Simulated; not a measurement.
# Hf2V4CaF6Ti, PBE: a self-consistent calculation at fixed positions

Program: an electronic-structure code (development build), plane waves with its own PAW datasets. The cell is a stack of two films. It was generated, and needn't be a real material.

## Input

Lengths are in Å, energies in eV and positions fractional. Keys for the starting density, mixing and convergence are left out.

```yaml
crystal:
  lattice:
    - [5.503277, 0.10696, 0.087171]
    - [-2.844267, -4.749019, -0.021547]
    - [0.153432, -0.044792, 9.705192]
  atoms:
    - { symbol: Hf, position: [0.799648, 0.789447, 0.080933] }
    - { symbol: Hf, position: [0.141938, 0.486851, 0.167637] }
    - { symbol: V, position: [0.619406, 0.447602, 0.325473] }
    - { symbol: V, position: [0.616485, 0.953036, 0.320518] }
    - { symbol: V, position: [0.476393, 0.168096, 0.118271] }
    - { symbol: V, position: [0.121412, 0.973185, 0.327296] }
    - { symbol: Ca, position: [0.005351, 0.849508, 0.767634] }
    - { symbol: F, position: [0.624939, 0.622409, 0.626486] }
    - { symbol: F, position: [0.123646, 0.632663, 0.640971] }
    - { symbol: F, position: [0.784493, 0.453205, 0.88689] }
    - { symbol: F, position: [0.347052, 0.079921, 0.912895] }
    - { symbol: F, position: [0.195159, 0.211723, 0.653033] }
    - { symbol: F, position: [0.867237, 0.082062, 0.9173] }
    - { symbol: Ti, position: [0.334263, 0.515095, 0.508161] }
kpoints:
  mp_grid: { grid: [4, 4, 2], shift: [0.5, 0.0, 0.0] }
magnetization:
  spin_polarized: false
scf:
  occupations: { method: fermi_dirac }
  lower_state_search: "off"
hamiltonian:
  pseudopotentials: { kind: paw }
  xc: pbe
basis:
  ecutwfc: 420
```

## Result

- Free energy: -52262.5386 eV per cell, -3733.0385 eV per atom (its zero depends on the PAW datasets)
- Energy extrapolated to zero smearing: -52262.3617 eV per cell
- Valence electrons: 168
- k-points at the start of the run: 16
- Spin: not polarised

Electrons near each atom are the smooth valence density's integral over a sphere (radii in Å: Hf 1.40, V 1.40, Ca 1.40, F 0.96, Ti 1.40). The spheres may overlap, only waves up to 11 Å⁻¹ are summed, and the values aren't ionic charges.

| Atom | Electrons |
|---|---|
| Hf 1 | 23.92 |
| Hf 2 | 23.76 |
| V 3 | 12.31 |
| V 4 | 12.13 |
| V 5 | 12.16 |
| V 6 | 12.07 |
| Ca 7 | 8.96 |
| F 8 | 6.74 |
| F 9 | 6.72 |
| F 10 | 6.65 |
| F 11 | 6.68 |
| F 12 | 6.74 |
| F 13 | 6.68 |
| Ti 14 | 11.30 |

Long-wave Fourier components of the smooth valence density, as its integral over the cell times exp(-iG·r), in electrons:

| h k l | d, Å | Re | Im |
|---|---|---|---|
| 0 0 1 | 9.701 | 20.0 | -37.9 |
| 0 0 2 | 4.851 | -13.3 | -22.4 |
| 1 -1 0 | 4.828 | 23.8 | -5.57 |
| 0 1 0 | 4.693 | -7.69 | 13.0 |
| 1 0 0 | 4.665 | 8.52 | 0.53 |
| 1 -1 1 | 4.362 | 7.62 | -3.93 |
| 1 -1 -1 | 4.283 | -11.8 | -13.2 |
| 1 0 1 | 4.258 | 16.6 | 30.0 |
| 0 1 1 | 4.242 | 13.2 | 3.49 |
| 0 1 -1 | 4.207 | 12.1 | -2.77 |
| 1 0 -1 | 4.152 | 11.0 | 10.9 |
| 1 -1 2 | 3.461 | 28.9 | -0.56 |
| 1 0 2 | 3.417 | -23.9 | -0.05 |
| 0 1 2 | 3.390 | 13.9 | 28.9 |

This state isn't known to be the ground state.
